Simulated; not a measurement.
# Li6C6H2, r2SCAN: a self-consistent calculation at fixed positions

Program: an electronic-structure code (development build), plane waves with its own PAW datasets. The cell is a known structure type with other elements put in, then strained and with its atoms displaced. It was generated, and needn't be a real material.

## Input

Lengths are in Å, energies in eV and positions fractional. Keys for the starting density, mixing and convergence are left out.

```yaml
crystal:
  lattice:
    - [6.089046, -0.00413, -0.000153]
    - [-0.00413, 6.085112, 0.002162]
    - [-8.4e-05, 0.001189, 3.336793]
  atoms:
    - { symbol: Li, position: [0.183367, 0.681229, 0.494298] }
    - { symbol: Li, position: [0.320707, 0.180222, 0.502295] }
    - { symbol: Li, position: [0.82235, 0.318203, 0.499467] }
    - { symbol: Li, position: [0.677578, 0.819432, 0.498378] }
    - { symbol: C, position: [0.637432, 0.136325, 0.008251] }
    - { symbol: C, position: [0.862437, 0.636257, 0.004256] }
    - { symbol: C, position: [0.358782, 0.859472, 0.996467] }
    - { symbol: C, position: [0.136761, 0.361881, 0.003124] }
    - { symbol: C, position: [0.997819, 0.499995, 0.002812] }
    - { symbol: C, position: [0.501348, 0.002039, 0.001765] }
    - { symbol: Li, position: [0.998916, 0.001478, 0.99701] }
    - { symbol: Li, position: [0.504186, 0.499172, 0.993947] }
    - { symbol: H, position: [0.001326, 0.99858, 0.500729] }
    - { symbol: H, position: [0.495719, 0.501929, 0.500499] }
kpoints:
  mp_grid: { grid: [3, 3, 5], shift: [0.5, 0.0, 0.5] }
magnetization:
  spin_polarized: false
scf:
  occupations: { method: fermi_dirac }
  lower_state_search: "off"
hamiltonian:
  pseudopotentials: { kind: paw }
  xc: r2scan
basis:
  ecutwfc: 500
```

## Result

- Free energy: -2766.4443 eV per cell, -197.6032 eV per atom (its zero depends on the PAW datasets)
- Energy extrapolated to zero smearing: -2766.3777 eV per cell
- Valence electrons: 44
- k-points at the start of the run: 23
- Spin: not polarised

Electrons near each atom are the smooth valence density's integral over a sphere (radii in Å: Li 1.40, C 1.06, H 0.66). The spheres may overlap, only waves up to 11 Å⁻¹ are summed, and the values aren't ionic charges.

| Atom | Electrons |
|---|---|
| Li 1 | 2.93 |
| Li 2 | 2.91 |
| Li 3 | 2.91 |
| Li 4 | 2.90 |
| C 5 | 4.45 |
| C 6 | 4.42 |
| C 7 | 4.27 |
| C 8 | 4.36 |
| C 9 | 5.39 |
| C 10 | 5.33 |
| Li 11 | 3.22 |
| Li 12 | 3.22 |
| H 13 | 0.66 |
| H 14 | 0.66 |

Long-wave Fourier components of the smooth valence density, as its integral over the cell times exp(-iG·r), in electrons:

| h k l | d, Å | Re | Im |
|---|---|---|---|
| 1 0 0 | 6.089 | 0.02 | 0.04 |
| 0 1 0 | 6.085 | -0.01 | -0.03 |
| 1 -1 0 | 4.307 | -6.54 | 0.03 |
| 1 1 0 | 4.301 | -6.34 | -0.10 |
| 0 0 1 | 3.337 | 10.4 | -0.24 |
| 2 0 0 | 3.045 | 3.44 | 0.00 |
| 0 2 0 | 3.043 | 3.39 | -0.17 |
| 0 1 1 | 2.927 | -0.09 | -0.02 |
| 1 0 -1 | 2.926 | -0.04 | 0.28 |
| 1 0 1 | 2.926 | 0.25 | 0.07 |
| 0 1 -1 | 2.925 | -0.03 | -0.10 |
| 2 -1 0 | 2.724 | 1.44 | 0.03 |
| 1 -2 0 | 2.723 | -1.57 | 0.09 |
| 2 1 0 | 2.721 | -1.54 | -0.38 |

This state isn't known to be the ground state.
